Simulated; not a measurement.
# Ho4In2Ge4, PBE: a self-consistent calculation at fixed positions

Program: an electronic-structure code (development build), plane waves with its own PAW datasets. The cell is disordered. It was generated, and needn't be a real material.

## Input

Lengths are in Å, energies in eV and positions fractional. Keys for the starting density, mixing and convergence are left out.

```yaml
crystal:
  lattice:
    - [6.318998, -0.111245, -0.405734]
    - [-0.533337, 5.830518, 0.80721]
    - [0.406672, 0.8738, 6.501374]
  atoms:
    - { symbol: Ho, position: [0.714793, 0.843258, 0.531571] }
    - { symbol: Ho, position: [0.93424, 0.707836, 0.114505] }
    - { symbol: Ho, position: [0.439769, 0.631987, 0.981456] }
    - { symbol: Ho, position: [0.92504, 0.34379, 0.588822] }
    - { symbol: In, position: [0.318807, 0.620061, 0.416295] }
    - { symbol: In, position: [0.935939, 0.228275, 0.053781] }
    - { symbol: Ge, position: [0.481104, 0.242576, 0.591769] }
    - { symbol: Ge, position: [0.117374, 0.757287, 0.697986] }
    - { symbol: Ge, position: [0.161876, 0.011442, 0.34283] }
    - { symbol: Ge, position: [0.226469, 0.073075, 0.870427] }
kpoints:
  mp_grid: { grid: [3, 3, 3], shift: [0.0, 0.0, 0.5] }
magnetization:
  spin_polarized: false
scf:
  occupations: { method: fermi_dirac }
  lower_state_search: "off"
hamiltonian:
  pseudopotentials: { kind: paw }
  xc: pbe
basis:
  ecutwfc: 420
```

## Result

- Free energy: -73642.5592 eV per cell, -7364.2559 eV per atom (its zero depends on the PAW datasets)
- Energy extrapolated to zero smearing: -73641.2740 eV per cell
- Valence electrons: 166
- k-points at the start of the run: 14
- Spin: not polarised

Electrons near each atom are the smooth valence density's integral over a sphere (radii in Å: Ho 1.40, In 1.40, Ge 1.40). The spheres may overlap, only waves up to 11 Å⁻¹ are summed, and the values aren't ionic charges.

| Atom | Electrons |
|---|---|
| Ho 1 | 19.06 |
| Ho 2 | 19.13 |
| Ho 3 | 19.01 |
| Ho 4 | 19.13 |
| In 5 | 11.90 |
| In 6 | 11.69 |
| Ge 7 | 12.98 |
| Ge 8 | 13.31 |
| Ge 9 | 13.11 |
| Ge 10 | 13.20 |

Long-wave Fourier components of the smooth valence density, as its integral over the cell times exp(-iG·r), in electrons:

| h k l | d, Å | Re | Im |
|---|---|---|---|
| 0 0 1 | 6.343 | -13.6 | 11.6 |
| 1 0 0 | 6.288 | 23.3 | -11.9 |
| 0 1 0 | 5.665 | 1.12 | 21.2 |
| 0 1 1 | 4.913 | 4.64 | 10.9 |
| 1 0 1 | 4.528 | 6.88 | -18.6 |
| 1 -1 0 | 4.483 | 6.28 | -1.14 |
| 1 0 -1 | 4.405 | 1.13 | -3.29 |
| 1 -1 -1 | 4.035 | 8.67 | 7.52 |
| 1 1 0 | 3.980 | 8.77 | -10.6 |
| 0 1 -1 | 3.764 | -19.0 | 9.72 |
| 1 1 1 | 3.726 | 14.7 | -15.2 |
| 1 -1 1 | 3.374 | 12.0 | -13.2 |
| 0 0 2 | 3.171 | 36.4 | -22.9 |
| 2 0 0 | 3.144 | 12.4 | 17.5 |

This state isn't known to be the ground state.
